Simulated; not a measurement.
# Pt4Si4, a composed functional: a self-consistent calculation at fixed positions

Program: an electronic-structure code (development build), plane waves with its own PAW datasets. The cell is a known structure type with other elements put in, at an estimated volume. It was generated, and needn't be a real material.

## Input

Lengths are in Å, energies in eV and positions fractional. Keys for the starting density, mixing and convergence are left out.

```yaml
crystal:
  lattice:
    - [5.863315, 0.0, 0.0]
    - [0.0, 5.520453, 0.0]
    - [0.0, 0.0, 3.56441]
  atoms:
    - { symbol: Pt, position: [0.195, 0.01, 0.25] }
    - { symbol: Pt, position: [0.805, 0.99, 0.75] }
    - { symbol: Pt, position: [0.695, 0.49, 0.75] }
    - { symbol: Pt, position: [0.305, 0.51, 0.25] }
    - { symbol: Si, position: [0.59, 0.195, 0.25] }
    - { symbol: Si, position: [0.41, 0.805, 0.75] }
    - { symbol: Si, position: [0.09, 0.305, 0.75] }
    - { symbol: Si, position: [0.91, 0.695, 0.25] }
kpoints:
  mp_grid: { grid: [2, 2, 3], shift: [0, 0, 0] }
magnetization:
  spin_polarized: false
scf:
  occupations: { method: cold, width: 0.022 }
hamiltonian:
  pseudopotentials: { kind: paw }
  xc: { preset: r2scan0, exx: 0.349 }
basis:
  ecutwfc: 500
```

## Result

The hybrid ran on the mesh above. Its free energy and density were then corrected to a 3×3×5 mesh, by adding the change that an r2SCAN run showed between the two meshes.

- Free energy: -52689.3855 eV per cell, -6586.1732 eV per atom (its zero depends on the PAW datasets)
- Valence electrons: 88
- k-points at the start of the run: 8
- Spin: not polarised

Electrons near each atom are the smooth valence density's integral over a sphere (radii in Å: Pt 1.40, Si 1.40). The spheres may overlap, only waves up to 11 Å⁻¹ are summed, and the values aren't ionic charges.

| Atom | Electrons |
|---|---|
| Pt 1 | 17.47 |
| Pt 2 | 17.47 |
| Pt 3 | 17.47 |
| Pt 4 | 17.47 |
| Si 5 | 3.79 |
| Si 6 | 3.79 |
| Si 7 | 3.79 |
| Si 8 | 3.79 |

Long-wave Fourier components of the smooth valence density, as its integral over the cell times exp(-iG·r), in electrons:

| h k l | d, Å | Re | Im |
|---|---|---|---|
| 1 1 0 | 4.019 | 16.0 | 0.00 |
| 1 -1 0 | 4.019 | 16.0 | 0.00 |
| 1 0 1 | 3.046 | -39.2 | 0.00 |
| 1 0 -1 | 3.046 | 39.2 | 0.00 |
| 2 0 0 | 2.932 | -31.3 | 0.00 |
| 0 2 0 | 2.760 | 37.5 | 0.00 |
| 1 1 1 | 2.667 | 1.28 | 0.00 |
| 1 1 -1 | 2.667 | -1.28 | 0.00 |
| 1 -1 1 | 2.667 | -1.28 | 0.00 |
| 1 -1 -1 | 2.667 | 1.28 | 0.00 |
| 2 1 0 | 2.589 | -3.47 | 0.00 |
| 2 -1 0 | 2.589 | 3.47 | 0.00 |
| 1 2 0 | 2.497 | -3.52 | 0.00 |
| 1 -2 0 | 2.497 | 3.52 | 0.00 |

This state isn't known to be the ground state.
